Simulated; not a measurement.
# H2Cl2Y2, r2SCAN: a self-consistent calculation at fixed positions

Program: an electronic-structure code (development build), plane waves with its own PAW datasets. The cell is a known structure type with other elements put in, then strained and with its atoms displaced. It was generated, and needn't be a real material.

## Input

Lengths are in Å, energies in eV and positions fractional. Keys for the starting density, mixing and convergence are left out.

```yaml
crystal:
  lattice:
    - [1.860434, 3.225299, -0.001583]
    - [-1.866622, 3.228872, -0.000714]
    - [-1.866684, 1.074234, 9.114871]
  atoms:
    - { symbol: H, position: [0.21177, 0.589949, 0.595869] }
    - { symbol: H, position: [0.81563, 0.38729, 0.40328] }
    - { symbol: Cl, position: [0.393817, 0.205076, 0.171006] }
    - { symbol: Cl, position: [0.612514, 0.772536, 0.838973] }
    - { symbol: "Y", position: [0.112324, 0.774541, 0.349179] }
    - { symbol: "Y", position: [0.898374, 0.236137, 0.651036] }
kpoints:
  mp_grid: { grid: [6, 6, 2], shift: [0.5, 0.0, 0.0] }
magnetization:
  spin_polarized: false
scf:
  occupations: { method: fermi_dirac }
  lower_state_search: "off"
hamiltonian:
  pseudopotentials: { kind: paw }
  xc: r2scan
basis:
  ecutwfc: 500
```

## Result

- Free energy: -9928.2668 eV per cell, -1654.7111 eV per atom (its zero depends on the PAW datasets)
- Energy extrapolated to zero smearing: -9928.2516 eV per cell
- Valence electrons: 38
- k-points at the start of the run: 36
- Spin: not polarised

Electrons near each atom are the smooth valence density's integral over a sphere (radii in Å: H 0.66, Cl 1.28, Y 1.40). The spheres may overlap, only waves up to 11 Å⁻¹ are summed, and the values aren't ionic charges.

| Atom | Electrons |
|---|---|
| H 1 | 0.72 |
| H 2 | 0.72 |
| Cl 3 | 6.31 |
| Cl 4 | 6.28 |
| Y 5 | 8.92 |
| Y 6 | 8.89 |

Long-wave Fourier components of the smooth valence density, as its integral over the cell times exp(-iG·r), in electrons:

| h k l | d, Å | Re | Im |
|---|---|---|---|
| 0 0 1 | 9.115 | -6.64 | -0.20 |
| 0 0 2 | 4.557 | -9.10 | 0.35 |
| 0 1 1 | 3.208 | 2.97 | -0.48 |
| 1 1 0 | 3.205 | 2.33 | -0.84 |
| 1 0 0 | 3.202 | 3.21 | -0.22 |
| 0 1 0 | 3.144 | 1.75 | -0.02 |
| 1 1 1 | 3.140 | 1.64 | -0.08 |
| 1 0 -1 | 3.139 | 0.58 | 0.11 |
| 0 0 3 | 3.038 | 3.37 | 0.67 |
| 0 1 2 | 2.921 | -15.9 | 0.33 |
| 1 1 -1 | 2.919 | -15.7 | 0.14 |
| 1 0 1 | 2.916 | -15.5 | 0.61 |
| 0 1 -1 | 2.781 | -1.10 | 0.99 |
| 1 0 -2 | 2.779 | -0.84 | 0.38 |

This state isn't known to be the ground state.
